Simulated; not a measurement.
# Tm7Pd14Si14, PBE: a self-consistent calculation at fixed positions

Program: an electronic-structure code (development build), plane waves with its own PAW datasets. The cell is a slab in vacuum. It was generated, and needn't be a real material.

## Input

Lengths are in Å, energies in eV and positions fractional. Keys for the starting density, mixing and convergence are left out.

```yaml
crystal:
  lattice:
    - [5.73092, 0.0, 0.0]
    - [1.547222, -3.923799, 0.0]
    - [0.0, 0.0, 42.68959194]
  atoms:
    - { symbol: Tm, position: [0.031533, 0.975224, 0.19911177] }
    - { symbol: Tm, position: [0.335825, 0.824285, 0.28516145] }
    - { symbol: Tm, position: [0.627208, 0.653151, 0.37682894] }
    - { symbol: Tm, position: [0.916057, 0.505318, 0.46498321] }
    - { symbol: Tm, position: [0.220761, 0.347292, 0.55439388] }
    - { symbol: Tm, position: [0.494583, 0.206937, 0.64474392] }
    - { symbol: Tm, position: [0.790841, 0.028298, 0.73655612] }
    - { symbol: Pd, position: [0.736696, 0.11299, 0.26364464] }
    - { symbol: Pd, position: [0.054989, 0.961018, 0.35405574] }
    - { symbol: Pd, position: [0.340904, 0.790246, 0.44408874] }
    - { symbol: Pd, position: [0.636346, 0.6559, 0.53210332] }
    - { symbol: Pd, position: [0.929945, 0.46412, 0.6242635] }
    - { symbol: Pd, position: [0.221723, 0.338369, 0.71205307] }
    - { symbol: Pd, position: [0.524592, 0.176072, 0.80088824] }
    - { symbol: Pd, position: [0.61155, 0.696465, 0.21888201] }
    - { symbol: Pd, position: [0.877776, 0.548696, 0.31048593] }
    - { symbol: Pd, position: [0.184833, 0.375216, 0.39844948] }
    - { symbol: Pd, position: [0.50939, 0.232397, 0.48722777] }
    - { symbol: Pd, position: [0.783094, 0.04805, 0.58075559] }
    - { symbol: Pd, position: [0.070894, 0.899161, 0.66773712] }
    - { symbol: Pd, position: [0.371307, 0.752421, 0.75625609] }
    - { symbol: Si, position: [0.398592, 0.304819, 0.23015778] }
    - { symbol: Si, position: [0.703865, 0.118828, 0.31997999] }
    - { symbol: Si, position: [0.983084, 0.999331, 0.40862026] }
    - { symbol: Si, position: [0.265989, 0.848943, 0.50083314] }
    - { symbol: Si, position: [0.572636, 0.673143, 0.58896231] }
    - { symbol: Si, position: [0.868341, 0.510297, 0.68002001] }
    - { symbol: Si, position: [0.165487, 0.349689, 0.7692341] }
    - { symbol: Si, position: [0.951242, 0.510976, 0.25286155] }
    - { symbol: Si, position: [0.260926, 0.354717, 0.34315136] }
    - { symbol: Si, position: [0.571365, 0.194593, 0.43235793] }
    - { symbol: Si, position: [0.841399, 0.042881, 0.5232316] }
    - { symbol: Si, position: [0.131559, 0.89071, 0.61164518] }
    - { symbol: Si, position: [0.435, 0.711969, 0.70050126] }
    - { symbol: Si, position: [0.725665, 0.550601, 0.79210183] }
kpoints:
  mp_grid: { grid: [4, 5, 1], shift: [0.5, 0.0, 0.0] }
magnetization:
  spin_polarized: false
scf:
  occupations: { method: gaussian, width: 0.04 }
  lower_state_search: "off"
hamiltonian:
  pseudopotentials: { kind: paw }
  xc: pbe
efield:
  axis: 3
  dipole_correction: true
basis:
  ecutwfc: 420
```

## Result

- Free energy: -196924.1687 eV per cell, -5626.4048 eV per atom (its zero depends on the PAW datasets)
- Energy extrapolated to zero smearing: -196924.1167 eV per cell
- Valence electrons: 469
- k-points at the start of the run: 10
- Spin: not polarised

Electrons near each atom are the smooth valence density's integral over a sphere (radii in Å: Tm 1.40, Pd 1.40, Si 1.40). The spheres may overlap, only waves up to 11 Å⁻¹ are summed, and the values aren't ionic charges.

| Atom | Electrons |
|---|---|
| Tm 1 | 20.81 |
| Tm 2 | 20.84 |
| Tm 3 | 20.85 |
| Tm 4 | 20.85 |
| Tm 5 | 20.85 |
| Tm 6 | 20.85 |
| Tm 7 | 20.83 |
| Pd 8 | 17.67 |
| Pd 9 | 17.66 |
| Pd 10 | 17.54 |
| Pd 11 | 17.63 |
| Pd 12 | 17.63 |
| Pd 13 | 17.61 |
| Pd 14 | 17.40 |
| Pd 15 | 17.51 |
| Pd 16 | 17.63 |
| Pd 17 | 17.61 |
| Pd 18 | 17.59 |
| Pd 19 | 17.66 |
| Pd 20 | 17.62 |
| Pd 21 | 17.57 |
| Si 22 | 3.58 |
| Si 23 | 3.82 |
| Si 24 | 3.80 |
| Si 25 | 3.60 |
| Si 26 | 3.66 |
| Si 27 | 3.75 |
| Si 28 | 3.57 |
| Si 29 | 3.67 |
| Si 30 | 3.63 |
| Si 31 | 3.66 |
| Si 32 | 3.73 |
| Si 33 | 3.79 |
| Si 34 | 3.71 |
| Si 35 | 3.43 |

Long-wave Fourier components of the smooth valence density, as its integral over the cell times exp(-iG·r), in electrons:

| h k l | d, Å | Re | Im |
|---|---|---|---|
| 0 0 1 | 42.690 | -218 | -6.50 |
| 0 0 2 | 21.345 | -84.7 | -4.50 |
| 0 0 3 | 14.230 | 27.8 | 1.71 |
| 0 0 4 | 10.672 | 55.8 | 10.3 |
| 0 0 5 | 8.538 | 19.5 | 0.24 |
| 0 0 6 | 7.115 | -23.8 | -5.57 |
| 0 0 7 | 6.098 | -27.9 | -10.2 |
| 0 0 8 | 5.336 | 4.72 | 0.62 |
| 1 0 0 | 5.331 | -5.52 | 10.3 |
| 1 0 1 | 5.290 | 9.28 | -21.1 |
| 1 0 -1 | 5.290 | -15.4 | 20.9 |
| 1 0 2 | 5.173 | 4.80 | -22.1 |
| 1 0 -2 | 5.173 | -9.09 | 12.6 |
| 1 0 3 | 4.992 | 0.75 | 0.33 |

This state isn't known to be the ground state.
